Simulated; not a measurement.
# Y2Mn2O6, PBEsol: a self-consistent calculation at fixed positions

Program: an electronic-structure code (development build), plane waves with its own PAW datasets. The cell is strained, with displaced atoms. It was generated, and needn't be a real material.

## Input

Lengths are in Å, energies in eV and positions fractional. Keys for the starting density, mixing and convergence are left out.

```yaml
crystal:
  lattice:
    - [1.811042, 3.140677, 0.003052]
    - [-3.614745, -0.004243, -0.005908]
    - [0.018478, 0.000354, 11.311853]
  atoms:
    - { symbol: "Y", position: [0.999026, 0.994839, 0.999828] }
    - { symbol: "Y", position: [0.983832, 0.999929, 0.501419] }
    - { symbol: Mn, position: [0.633304, 0.314216, 0.246934] }
    - { symbol: Mn, position: [0.319197, 0.671731, 0.746415] }
    - { symbol: O, position: [3.8e-05, 0.990988, 0.256512] }
    - { symbol: O, position: [0.999888, 0.996777, 0.745919] }
    - { symbol: O, position: [0.679284, 0.326207, 0.08835] }
    - { symbol: O, position: [0.330867, 0.647026, 0.582123] }
    - { symbol: O, position: [0.656407, 0.322555, 0.411436] }
    - { symbol: O, position: [0.330353, 0.674935, 0.909816] }
kpoints:
  mp_grid: { grid: [6, 6, 2], shift: [0.0, 0.5, 0.5] }
magnetization:
  spin_polarized: false
scf:
  occupations: { method: fermi_dirac, width: 0.042 }
  lower_state_search: "off"
hamiltonian:
  pseudopotentials: { kind: paw }
  xc: pbesol
basis:
  ecutwfc: 420
```

## Result

- Free energy: -18699.8632 eV per cell, -1869.9863 eV per atom (its zero depends on the PAW datasets)
- Energy extrapolated to zero smearing: -18699.8040 eV per cell
- Valence electrons: 88
- k-points at the start of the run: 36
- Spin: not polarised

Electrons near each atom are the smooth valence density's integral over a sphere (radii in Å: Y 1.40, Mn 1.40, O 0.95). The spheres may overlap, only waves up to 11 Å⁻¹ are summed, and the values aren't ionic charges.

| Atom | Electrons |
|---|---|
| Y 1 | 8.95 |
| Y 2 | 9.00 |
| Mn 3 | 15.20 |
| Mn 4 | 15.08 |
| O 5 | 5.54 |
| O 6 | 5.54 |
| O 7 | 5.76 |
| O 8 | 5.75 |
| O 9 | 5.72 |
| O 10 | 5.73 |

Long-wave Fourier components of the smooth valence density, as its integral over the cell times exp(-iG·r), in electrons:

| h k l | d, Å | Re | Im |
|---|---|---|---|
| 0 0 1 | 11.312 | -0.62 | -0.04 |
| 0 0 2 | 5.656 | -10.3 | -0.76 |
| 0 0 3 | 3.771 | 0.35 | 0.19 |
| 1 0 0 | 3.139 | -0.42 | -1.22 |
| 1 -1 0 | 3.136 | -0.24 | -0.68 |
| 0 1 0 | 3.129 | 1.96 | -0.30 |
| 1 0 1 | 3.024 | 25.6 | 2.96 |
| 1 0 -1 | 3.024 | -25.1 | -2.49 |
| 1 -1 1 | 3.024 | -27.1 | -2.65 |
| 1 -1 -1 | 3.019 | 24.7 | 0.22 |
| 0 1 -1 | 3.018 | 27.0 | 1.13 |
| 0 1 1 | 3.014 | -26.4 | -1.00 |
| 0 0 4 | 2.828 | 28.0 | 0.75 |
| 1 -1 2 | 2.746 | 7.51 | 2.23 |

This state isn't known to be the ground state.
